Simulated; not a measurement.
# Cl8Os2, r2SCAN: a self-consistent calculation at fixed positions

Program: an electronic-structure code (development build), plane waves with its own PAW datasets. The cell is strained, with displaced atoms. It was generated, and needn't be a real material.

## Input

Lengths are in Å, energies in eV and positions fractional. Keys for the starting density, mixing and convergence are left out.

```yaml
crystal:
  lattice:
    - [4.02182, 4.232618, 0.004911]
    - [4.029663, -4.240087, 0.001853]
    - [-0.006074, -0.002615, -7.234203]
  atoms:
    - { symbol: Cl, position: [0.193702, 0.800079, 0.204101] }
    - { symbol: Cl, position: [0.183421, 0.799994, 0.774649] }
    - { symbol: Cl, position: [0.801824, 0.19863, 0.237092] }
    - { symbol: Cl, position: [0.863852, 0.194525, 0.747376] }
    - { symbol: Os, position: [0.984977, 0.990988, 0.005921] }
    - { symbol: Os, position: [0.005809, 0.982481, 0.513543] }
    - { symbol: Cl, position: [0.274652, 0.269844, 0.960631] }
    - { symbol: Cl, position: [0.262439, 0.302767, 0.505605] }
    - { symbol: Cl, position: [0.724657, 0.737278, 0.970616] }
    - { symbol: Cl, position: [0.660842, 0.748368, 0.487896] }
kpoints:
  mp_grid: { grid: [3, 3, 3], shift: [0.0, 0.0, 0.5] }
magnetization:
  spin_polarized: false
scf:
  occupations: { method: fermi_dirac }
  lower_state_search: "off"
hamiltonian:
  pseudopotentials: { kind: paw }
  xc: r2scan
basis:
  ecutwfc: 500
```

## Result

- Free energy: -31466.8453 eV per cell, -3146.6845 eV per atom (its zero depends on the PAW datasets)
- Energy extrapolated to zero smearing: -31466.6372 eV per cell
- Valence electrons: 88
- k-points at the start of the run: 14
- Spin: not polarised

Electrons near each atom are the smooth valence density's integral over a sphere (radii in Å: Cl 1.28, Os 1.40). The spheres may overlap, only waves up to 11 Å⁻¹ are summed, and the values aren't ionic charges.

| Atom | Electrons |
|---|---|
| Cl 1 | 6.29 |
| Cl 2 | 6.27 |
| Cl 3 | 6.20 |
| Cl 4 | 6.37 |
| Os 5 | 15.26 |
| Os 6 | 14.59 |
| Cl 7 | 6.23 |
| Cl 8 | 6.18 |
| Cl 9 | 6.39 |
| Cl 10 | 6.16 |

Long-wave Fourier components of the smooth valence density, as its integral over the cell times exp(-iG·r), in electrons:

| h k l | d, Å | Re | Im |
|---|---|---|---|
| 0 0 1 | 7.234 | 2.81 | 3.25 |
| 0 1 0 | 5.842 | 30.9 | 2.53 |
| 1 0 0 | 5.831 | 31.3 | -1.00 |
| 0 1 -1 | 4.547 | 1.01 | 0.47 |
| 1 0 -1 | 4.544 | 0.59 | -1.94 |
| 0 1 1 | 4.543 | 2.21 | 1.44 |
| 1 0 1 | 4.536 | 4.38 | 3.08 |
| 1 -1 0 | 4.236 | 28.2 | 3.69 |
| 1 1 0 | 4.026 | 23.0 | 1.11 |
| 1 -1 -1 | 3.657 | -0.39 | -5.92 |
| 1 -1 1 | 3.655 | -1.67 | 1.39 |
| 0 0 2 | 3.617 | 20.9 | -0.61 |
| 1 1 -1 | 3.520 | 0.71 | 3.00 |
| 1 1 1 | 3.515 | 2.39 | 0.50 |

This state isn't known to be the ground state.
